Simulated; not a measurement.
# Ba2Mn2N2F2, r2SCAN: a self-consistent calculation at fixed positions

Program: an electronic-structure code (development build), plane waves with its own PAW datasets. The cell is a known structure type with other elements put in, then strained and with its atoms displaced. It was generated, and needn't be a real material.

## Input

Lengths are in Å, energies in eV and positions fractional. Keys for the starting density, mixing and convergence are left out.

```yaml
crystal:
  lattice:
    - [3.976234, 0.001252, -0.029337]
    - [0.001252, 4.01699, -0.001415]
    - [-0.066714, -0.003217, 9.13546]
  atoms:
    - { symbol: Ba, position: [0.241794, 0.263218, 0.32682] }
    - { symbol: Ba, position: [0.754822, 0.778679, 0.687205] }
    - { symbol: Mn, position: [0.328528, 0.733295, 0.01093] }
    - { symbol: Mn, position: [0.700585, 0.245835, 0.988294] }
    - { symbol: "N", position: [0.730571, 0.809467, 0.179659] }
    - { symbol: "N", position: [0.253077, 0.299588, 0.890976] }
    - { symbol: F, position: [0.254418, 0.71551, 0.520415] }
    - { symbol: F, position: [0.793615, 0.272524, 0.512134] }
kpoints:
  mp_grid: { grid: [5, 5, 2], shift: [0.5, 0.5, 0.5] }
magnetization:
  spin_polarized: false
scf:
  occupations: { method: fermi_dirac, width: 0.0363 }
  lower_state_search: "off"
hamiltonian:
  pseudopotentials: { kind: paw }
  xc: r2scan
basis:
  ecutwfc: 500
```

## Result

- Free energy: -22128.2780 eV per cell, -2766.0347 eV per atom (its zero depends on the PAW datasets)
- Energy extrapolated to zero smearing: -22128.2616 eV per cell
- Valence electrons: 74
- k-points at the start of the run: 25
- Spin: not polarised

Electrons near each atom are the smooth valence density's integral over a sphere (radii in Å: Ba 1.40, Mn 1.40, N 1.02, F 0.96). The spheres may overlap, only waves up to 11 Å⁻¹ are summed, and the values aren't ionic charges.

| Atom | Electrons |
|---|---|
| Ba 1 | 7.37 |
| Ba 2 | 7.39 |
| Mn 3 | 14.33 |
| Mn 4 | 14.37 |
| N 5 | 4.46 |
| N 6 | 4.63 |
| F 7 | 6.76 |
| F 8 | 6.76 |

Long-wave Fourier components of the smooth valence density, as its integral over the cell times exp(-iG·r), in electrons:

| h k l | d, Å | Re | Im |
|---|---|---|---|
| 0 0 1 | 9.135 | 13.4 | 0.42 |
| 0 0 2 | 4.567 | 27.9 | -0.89 |
| 0 1 0 | 4.017 | -2.42 | -0.22 |
| 1 0 0 | 3.976 | -8.08 | 0.70 |
| 0 1 -1 | 3.678 | 2.18 | 0.22 |
| 0 1 1 | 3.676 | -0.62 | -1.88 |
| 1 0 -1 | 3.665 | -7.36 | -0.45 |
| 1 0 1 | 3.626 | -14.5 | 0.58 |
| 0 0 3 | 3.045 | 11.4 | 6.62 |
| 1 0 -2 | 3.021 | -14.7 | -2.94 |
| 0 1 -2 | 3.017 | -18.4 | -1.31 |
| 0 1 2 | 3.015 | 10.3 | -5.28 |
| 1 0 2 | 2.977 | 1.10 | -2.27 |
| 1 1 0 | 2.827 | 16.6 | 1.00 |

This state isn't known to be the ground state.
